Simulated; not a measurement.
# GeCsBr3, a composed functional: a self-consistent calculation at fixed positions

Program: an electronic-structure code (development build), plane waves with its own PAW datasets. The cell is a known structure type with other elements put in, at an estimated volume. It was generated, and needn't be a real material.

## Input

Lengths are in Å, energies in eV and positions fractional. Keys for the starting density, mixing and convergence are left out.

```yaml
crystal:
  lattice:
    - [5.707091, 0.0, 0.0]
    - [0.0, 5.707091, 0.0]
    - [0.0, 0.0, 5.707091]
  atoms:
    - { symbol: Ge, position: [0.0, 0.0, 0.0] }
    - { symbol: Cs, position: [0.5, 0.5, 0.5] }
    - { symbol: Br, position: [0.5, 0.0, 0.0] }
    - { symbol: Br, position: [0.0, 0.5, 0.0] }
    - { symbol: Br, position: [0.0, 0.0, 0.5] }
kpoints:
  mp_grid: { grid: [3, 3, 3], shift: [0.0, 0.0, 0.0] }
magnetization:
  spin_polarized: false
scf:
  occupations: { method: fermi_dirac }
  lower_state_search: "off"
hamiltonian:
  pseudopotentials: { kind: paw }
  xc:
    exchange: { pbe: { weight: 1.0, kappa: 0.877, mu: 0.2393 } }
    correlation: pbe
basis:
  ecutwfc: 420
```

## Result

- Free energy: -18387.0658 eV per cell, -3677.4132 eV per atom (its zero depends on the PAW datasets)
- Energy extrapolated to zero smearing: -18387.0658 eV per cell
- Valence electrons: 44
- k-points at the start of the run: 4
- Spin: not polarised

Electrons near each atom are the smooth valence density's integral over a sphere (radii in Å: Ge 1.40, Cs 1.40, Br 1.40). The spheres may overlap, only waves up to 11 Å⁻¹ are summed, and the values aren't ionic charges.

| Atom | Electrons |
|---|---|
| Ge 1 | 12.32 |
| Cs 2 | 6.69 |
| Br 3 | 5.99 |
| Br 4 | 5.99 |
| Br 5 | 5.99 |

Long-wave Fourier components of the smooth valence density, as its integral over the cell times exp(-iG·r), in electrons:

| h k l | d, Å | Re | Im |
|---|---|---|---|
| 0 0 1 | 5.707 | 11.4 | 0.00 |
| 0 1 0 | 5.707 | 11.4 | 0.00 |
| 1 0 0 | 5.707 | 11.4 | 0.00 |
| 0 1 1 | 4.035 | 11.2 | 0.00 |
| 0 1 -1 | 4.035 | 11.2 | 0.00 |
| 1 0 1 | 4.035 | 11.2 | 0.00 |
| 1 0 -1 | 4.035 | 11.2 | 0.00 |
| 1 1 0 | 4.035 | 11.2 | 0.00 |
| 1 -1 0 | 4.035 | 11.2 | 0.00 |
| 1 1 1 | 3.295 | -3.65 | 0.00 |
| 1 1 -1 | 3.295 | -3.65 | 0.00 |
| 1 -1 1 | 3.295 | -3.65 | 0.00 |
| 1 -1 -1 | 3.295 | -3.65 | 0.00 |
| 0 0 2 | 2.853 | 19.7 | 0.00 |

This state isn't known to be the ground state.
